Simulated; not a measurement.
# F6VCs2Pb, r2SCAN: a self-consistent calculation at fixed positions

Program: an electronic-structure code (development build), plane waves with its own PAW datasets. The cell is a crystal's, with a point defect. It was generated, and needn't be a real material.

## Input

Lengths are in Å, energies in eV and positions fractional. Keys for the starting density, mixing and convergence are left out.

```yaml
crystal:
  lattice:
    - [0.310834, 4.694935, 4.789891]
    - [4.95454, 0.15229, 4.948436]
    - [4.955806, 4.854746, 0.151023]
  atoms:
    - { symbol: F, position: [0.968751, 0.005661, 0.001572] }
    - { symbol: F, position: [0.825125, 0.199127, 0.208289] }
    - { symbol: V, position: [0.236534, 0.791581, 0.201003] }
    - { symbol: F, position: [0.209017, 0.827628, 0.788311] }
    - { symbol: F, position: [0.830904, 0.229175, 0.782075] }
    - { symbol: F, position: [0.217969, 0.22114, 0.771323] }
    - { symbol: F, position: [0.790827, 0.783828, 0.239747] }
    - { symbol: Cs, position: [0.239145, 0.25934, 0.24013] }
    - { symbol: Cs, position: [0.753057, 0.742332, 0.733248] }
    - { symbol: Pb, position: [0.474724, 0.504771, 0.548143] }
kpoints:
  mp_grid: { grid: [4, 4, 3], shift: [0.5, 0.5, 0.5] }
magnetization:
  spin_polarized: true
scf:
  occupations: { method: gaussian, width: 0.0112 }
hamiltonian:
  pseudopotentials: { kind: paw }
  xc: r2scan
basis:
  ecutwfc: 500
```

## Result

- Free energy: -31062.8516 eV per cell, -3106.2852 eV per atom (its zero depends on the PAW datasets)
- Energy extrapolated to zero smearing: -31062.8513 eV per cell
- Valence electrons: 87
- k-points at the start of the run: 24
- Spin: collinear
- Total spin moment of the cell: about 3.0 μB

Electrons near each atom are the smooth valence density's integral over a sphere (radii in Å: F 0.96, V 1.40, Cs 1.40, Pb 1.40). The spheres may overlap, only waves up to 11 Å⁻¹ are summed, and the values aren't ionic charges. The spin moments are the program's own, from other spheres that don't overlap.

| Atom | Electrons | Spin moment, μB |
|---|---|---|
| F 1 | 6.54 | -0.67 |
| F 2 | 6.61 | -0.14 |
| V 3 | 11.63 | 2.60 |
| F 4 | 6.61 | -0.16 |
| F 5 | 6.58 | -0.27 |
| F 6 | 6.64 | 0.01 |
| F 7 | 6.64 | -0.05 |
| Cs 8 | 6.67 | 0.03 |
| Cs 9 | 6.67 | 0.04 |
| Pb 10 | 11.78 | 0.13 |

Long-wave Fourier components of the smooth valence density, as its integral over the cell times exp(-iG·r), in electrons:

| h k l | d, Å | Re | Im |
|---|---|---|---|
| 1 1 1 | 5.733 | 8.85 | -3.44 |
| 0 0 1 | 5.502 | 4.79 | -0.78 |
| 0 1 0 | 5.493 | 6.24 | 3.61 |
| 1 0 0 | 5.258 | 7.87 | -6.02 |
| 1 1 0 | 4.786 | 22.5 | -4.07 |
| 0 1 1 | 4.784 | 24.8 | -4.49 |
| 1 0 1 | 4.691 | 16.8 | -3.18 |
| 1 2 1 | 3.499 | 17.0 | -0.78 |
| 1 1 2 | 3.466 | 9.76 | -0.79 |
| 0 1 -1 | 3.358 | 8.01 | 2.96 |
| 2 1 1 | 3.342 | 10.4 | 3.77 |
| 1 0 -1 | 3.280 | 13.5 | 1.78 |
| 1 -1 0 | 3.245 | 10.4 | 3.52 |
| 1 2 2 | 2.987 | -1.31 | 1.74 |

This state isn't known to be the ground state.
